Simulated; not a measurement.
# Ba4Mg8Li8Si8, a composed functional: a self-consistent calculation at fixed positions

Program: an electronic-structure code (development build), plane waves with its own PAW datasets. The cell is strained, with displaced atoms. It was generated, and needn't be a real material.

## Input

Lengths are in Å, energies in eV and positions fractional. Keys for the starting density, mixing and convergence are left out.

```yaml
crystal:
  lattice:
    - [7.058942, 4.32449, -0.018007]
    - [-4.377454, 8.079987, 0.027691]
    - [-2.301065, 1.31213, 8.817751]
  atoms:
    - { symbol: Ba, position: [0.006112, 0.001519, 0.989403] }
    - { symbol: Ba, position: [0.96828, 0.492627, 0.963757] }
    - { symbol: Ba, position: [0.538248, 0.754674, 0.005885] }
    - { symbol: Ba, position: [0.468963, 0.197456, 0.973967] }
    - { symbol: Mg, position: [0.419464, 0.884239, 0.595701] }
    - { symbol: Mg, position: [0.416187, 0.320894, 0.578494] }
    - { symbol: Mg, position: [0.921116, 0.124966, 0.613228] }
    - { symbol: Mg, position: [0.914395, 0.618466, 0.572158] }
    - { symbol: Mg, position: [0.064056, 0.415536, 0.385053] }
    - { symbol: Mg, position: [0.087725, 0.913528, 0.400904] }
    - { symbol: Mg, position: [0.553984, 0.63481, 0.414382] }
    - { symbol: Mg, position: [0.58892, 0.124382, 0.429789] }
    - { symbol: Li, position: [0.236306, 0.687767, 0.270441] }
    - { symbol: Li, position: [0.212002, 0.187349, 0.29975] }
    - { symbol: Li, position: [0.692543, 0.941391, 0.280116] }
    - { symbol: Li, position: [0.704018, 0.441142, 0.280806] }
    - { symbol: Li, position: [0.310138, 0.555417, 0.743534] }
    - { symbol: Li, position: [0.271317, 0.058738, 0.718728] }
    - { symbol: Li, position: [0.781686, 0.831758, 0.722661] }
    - { symbol: Li, position: [0.798616, 0.32826, 0.684277] }
    - { symbol: Si, position: [0.361447, 0.42125, 0.262841] }
    - { symbol: Si, position: [0.393065, 0.92471, 0.29747] }
    - { symbol: Si, position: [0.856435, 0.192241, 0.280653] }
    - { symbol: Si, position: [0.898748, 0.68669, 0.290789] }
    - { symbol: Si, position: [0.12932, 0.324629, 0.739612] }
    - { symbol: Si, position: [0.153461, 0.783495, 0.718496] }
    - { symbol: Si, position: [0.616496, 0.079999, 0.741448] }
    - { symbol: Si, position: [0.633167, 0.566958, 0.734258] }
kpoints:
  mp_grid: { grid: [3, 2, 2], shift: [0.5, 0.0, 0.5] }
magnetization:
  spin_polarized: false
scf:
  occupations: { method: fermi_dirac }
  lower_state_search: "off"
hamiltonian:
  pseudopotentials: { kind: paw }
  xc: { exchange: r2scan, correlation: pbesol }
basis:
  ecutwfc: 500
```

## Result

- Free energy: -46108.2012 eV per cell, -1646.7215 eV per atom (its zero depends on the PAW datasets)
- Energy extrapolated to zero smearing: -46108.1762 eV per cell
- Valence electrons: 176
- k-points at the start of the run: 6
- Spin: not polarised

Electrons near each atom are the smooth valence density's integral over a sphere (radii in Å: Ba 1.40, Mg 1.40, Li 1.40, Si 1.40). The spheres may overlap, only waves up to 11 Å⁻¹ are summed, and the values aren't ionic charges.

| Atom | Electrons |
|---|---|
| Ba 1 | 7.34 |
| Ba 2 | 7.37 |
| Ba 3 | 7.35 |
| Ba 4 | 7.39 |
| Mg 5 | 8.93 |
| Mg 6 | 8.88 |
| Mg 7 | 8.84 |
| Mg 8 | 8.93 |
| Mg 9 | 8.87 |
| Mg 10 | 8.83 |
| Mg 11 | 8.83 |
| Mg 12 | 8.90 |
| Li 13 | 2.70 |
| Li 14 | 2.71 |
| Li 15 | 2.74 |
| Li 16 | 2.67 |
| Li 17 | 2.78 |
| Li 18 | 2.74 |
| Li 19 | 2.63 |
| Li 20 | 2.75 |
| Si 21 | 3.13 |
| Si 22 | 3.27 |
| Si 23 | 3.12 |
| Si 24 | 3.23 |
| Si 25 | 3.20 |
| Si 26 | 3.16 |
| Si 27 | 3.31 |
| Si 28 | 3.15 |

Long-wave Fourier components of the smooth valence density, as its integral over the cell times exp(-iG·r), in electrons:

| h k l | d, Å | Re | Im |
|---|---|---|---|
| 0 1 0 | 8.867 | 4.99 | -2.16 |
| 0 0 1 | 8.808 | -38.2 | 3.24 |
| 1 0 0 | 8.161 | -1.38 | 0.51 |
| 0 1 1 | 7.253 | 3.89 | 3.99 |
| 1 0 -1 | 6.526 | 3.05 | 1.26 |
| 1 1 0 | 6.300 | -8.17 | -3.68 |
| 1 -1 0 | 5.748 | -4.61 | -1.85 |
| 1 -1 -1 | 5.579 | 2.00 | 3.64 |
| 0 1 -1 | 5.572 | -3.69 | -1.46 |
| 1 0 1 | 5.562 | 0.42 | 0.20 |
| 1 1 1 | 5.277 | -1.93 | -3.41 |
| 1 1 -1 | 4.984 | -1.70 | 0.14 |
| 0 2 1 | 4.447 | 3.74 | -2.91 |
| 0 2 0 | 4.433 | 4.10 | -6.17 |

This state isn't known to be the ground state.
